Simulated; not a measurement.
# Hf2I2F2Cd, PBE: a self-consistent calculation at fixed positions

Program: an electronic-structure code (development build), plane waves with its own PAW datasets. The cell is a crystal's, with a point defect. It was generated, and needn't be a real material.

## Input

Lengths are in Å, energies in eV and positions fractional. Keys for the starting density, mixing and convergence are left out.

```yaml
crystal:
  lattice:
    - [4.483082, 0.055149, -0.010305]
    - [0.055149, 4.643789, 0.162375]
    - [-0.01763, 0.277789, 7.450953]
  atoms:
    - { symbol: Hf, position: [0.322041, 0.251586, 0.177926] }
    - { symbol: Hf, position: [0.806484, 0.742139, 0.820486] }
    - { symbol: I, position: [0.2346, 0.294206, 0.687434] }
    - { symbol: I, position: [0.738073, 0.72458, 0.35914] }
    - { symbol: F, position: [0.781088, 0.203954, 0.968088] }
    - { symbol: F, position: [0.215496, 0.731155, 0.003663] }
    - { symbol: Cd, position: [0.712291, 0.328713, 0.561006] }
kpoints:
  mp_grid: { grid: [4, 4, 3], shift: [0.0, 0.0, 0.5] }
magnetization:
  spin_polarized: false
scf:
  occupations: { method: methfessel_paxton, width: 0.0295 }
  lower_state_search: "off"
hamiltonian:
  pseudopotentials: { kind: paw }
  xc: pbe
basis:
  ecutwfc: 420
```

## Result

- Free energy: -56332.6852 eV per cell, -8047.5265 eV per atom (its zero depends on the PAW datasets)
- Energy extrapolated to zero smearing: -56332.6849 eV per cell
- Valence electrons: 120
- k-points at the start of the run: 26
- Spin: not polarised

Electrons near each atom are the smooth valence density's integral over a sphere (radii in Å: Hf 1.40, I 1.40, F 0.96, Cd 1.40). The spheres may overlap, only waves up to 11 Å⁻¹ are summed, and the values aren't ionic charges.

| Atom | Electrons |
|---|---|
| Hf 1 | 23.56 |
| Hf 2 | 23.72 |
| I 3 | 15.37 |
| I 4 | 15.27 |
| F 5 | 6.64 |
| F 6 | 6.65 |
| Cd 7 | 19.56 |

Long-wave Fourier components of the smooth valence density, as its integral over the cell times exp(-iG·r), in electrons:

| h k l | d, Å | Re | Im |
|---|---|---|---|
| 0 0 1 | 7.437 | 1.17 | 10.5 |
| 0 1 0 | 4.633 | -13.9 | -14.1 |
| 1 0 0 | 4.482 | -2.89 | 16.9 |
| 0 1 1 | 4.067 | 0.43 | 5.06 |
| 1 0 -1 | 3.849 | 24.4 | -31.5 |
| 1 0 1 | 3.829 | -14.2 | -2.11 |
| 0 1 -1 | 3.811 | 19.0 | 14.2 |
| 0 0 2 | 3.718 | -12.8 | -5.50 |
| 1 1 0 | 3.262 | -30.0 | 11.9 |
| 1 -1 0 | 3.183 | 32.2 | -19.1 |
| 1 1 1 | 3.039 | -5.50 | 15.1 |
| 0 1 2 | 3.008 | -50.2 | 1.64 |
| 1 -1 -1 | 2.985 | 4.53 | 6.60 |
| 1 1 -1 | 2.937 | -5.24 | 8.51 |

This state isn't known to be the ground state.
